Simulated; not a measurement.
# Fe4C4O12, PBE +U: a self-consistent calculation at fixed positions

Program: an electronic-structure code (development build), plane waves with its own PAW datasets. The cell matches entry 9015534 of the Crystallography Open Database, at 0.976 times its volume per atom.

## Input

Lengths are in Å, energies in eV and positions fractional. Keys for the starting density, mixing and convergence are left out.

```yaml
crystal:
  lattice:
    - [2.32780188, 1.34395597, 5.1012583]
    - [-4.65560376, 2.68791194, 10.2025166]
    - [0.0, -2.68791194, 5.1012583]
  atoms:
    - { symbol: Fe, position: [0.0, 0.0, 0.0], spin: 4.0 }
    - { symbol: Fe, position: [0.0, 0.5, 0.0], spin: 4.0 }
    - { symbol: Fe, position: [0.5, 0.25, 0.5], spin: -4.0 }
    - { symbol: Fe, position: [0.5, 0.75, 0.5], spin: -4.0 }
    - { symbol: C, position: [0.25, 0.125, 0.25] }
    - { symbol: C, position: [0.25, 0.625, 0.25] }
    - { symbol: C, position: [0.75, 0.375, 0.75] }
    - { symbol: C, position: [0.75, 0.875, 0.75] }
    - { symbol: O, position: [0.5245, 0.48775, 0.25] }
    - { symbol: O, position: [0.5245, 0.98775, 0.25] }
    - { symbol: O, position: [0.25, 0.26225, 0.9755] }
    - { symbol: O, position: [0.25, 0.76225, 0.9755] }
    - { symbol: O, position: [0.9755, 0.125, 0.5245] }
    - { symbol: O, position: [0.9755, 0.625, 0.5245] }
    - { symbol: O, position: [0.4755, 0.01225, 0.75] }
    - { symbol: O, position: [0.4755, 0.51225, 0.75] }
    - { symbol: O, position: [0.75, 0.23775, 0.0245] }
    - { symbol: O, position: [0.75, 0.73775, 0.0245] }
    - { symbol: O, position: [0.0245, 0.375, 0.4755] }
    - { symbol: O, position: [0.0245, 0.875, 0.4755] }
kpoints:
  mp_grid: { grid: [5, 3, 5], shift: [0.5, 0.5, 0.5] }
magnetization:
  spin_polarized: true
scf:
  occupations: { method: methfessel_paxton, width: 0.1179 }
hamiltonian:
  pseudopotentials: { kind: paw }
  xc: pbe
  hubbard:
    projectors: all-electron-ortho-atomic
    sites: [{ species: Fe, l: d, u_eff: 6.24 }]
basis:
  ecutwfc: 420
```

## Result

- Free energy: -25724.8912 eV per cell, -1286.2446 eV per atom (its zero depends on the PAW datasets)
- Energy extrapolated to zero smearing: -25724.8912 eV per cell
- Valence electrons: 152
- k-points at the start of the run: 38
- Spin: collinear
- Total spin moment of the cell: about 0.0 μB

Electrons near each atom are the smooth valence density's integral over a sphere (radii in Å: Fe 1.40, C 1.06, O 0.95). The spheres may overlap, only waves up to 11 Å⁻¹ are summed, and the values aren't ionic charges. The spin moments are the program's own, from other spheres that don't overlap.

| Atom | Electrons | Spin moment, μB |
|---|---|---|
| Fe 1 | 15.30 | 3.50 |
| Fe 2 | 15.30 | 3.50 |
| Fe 3 | 15.30 | -3.50 |
| Fe 4 | 15.30 | -3.50 |
| C 5 | 6.07 | 0.00 |
| C 6 | 6.07 | 0.00 |
| C 7 | 6.07 | 0.00 |
| C 8 | 6.07 | 0.00 |
| O 9 | 6.02 | 0.00 |
| O 10 | 6.02 | 0.00 |
| O 11 | 6.02 | 0.00 |
| O 12 | 6.02 | 0.00 |
| O 13 | 6.02 | 0.00 |
| O 14 | 6.02 | 0.00 |
| O 15 | 6.02 | 0.00 |
| O 16 | 6.02 | 0.00 |
| O 17 | 6.02 | 0.00 |
| O 18 | 6.02 | 0.00 |
| O 19 | 6.02 | 0.00 |
| O 20 | 6.02 | 0.00 |

Long-wave Fourier components of the smooth valence density, as its integral over the cell times exp(-iG·r), in electrons:

| h k l | d, Å | Re | Im |
|---|---|---|---|
| 1 0 1 | 3.567 | 25.9 | 0.00 |
| 0 2 1 | 3.567 | 26.0 | 0.00 |
| 1 2 0 | 3.567 | 26.0 | 0.00 |
| 2 2 1 | 2.775 | 62.2 | 0.00 |
| 1 4 1 | 2.775 | 62.5 | 0.00 |
| 1 2 2 | 2.775 | 62.2 | 0.00 |
| 2 4 2 | 2.551 | -13.2 | 0.00 |
| 1 4 2 | 2.438 | -0.28 | 0.00 |
| 2 4 1 | 2.438 | 0.28 | 0.00 |
| 1 -2 0 | 2.328 | 25.5 | 0.00 |
| 1 0 -1 | 2.328 | 25.6 | 0.00 |
| 0 2 -1 | 2.328 | 25.5 | 0.00 |
| 2 0 1 | 2.118 | -29.9 | 0.00 |
| 0 4 1 | 2.118 | 29.7 | 0.00 |

This state isn't known to be the ground state.
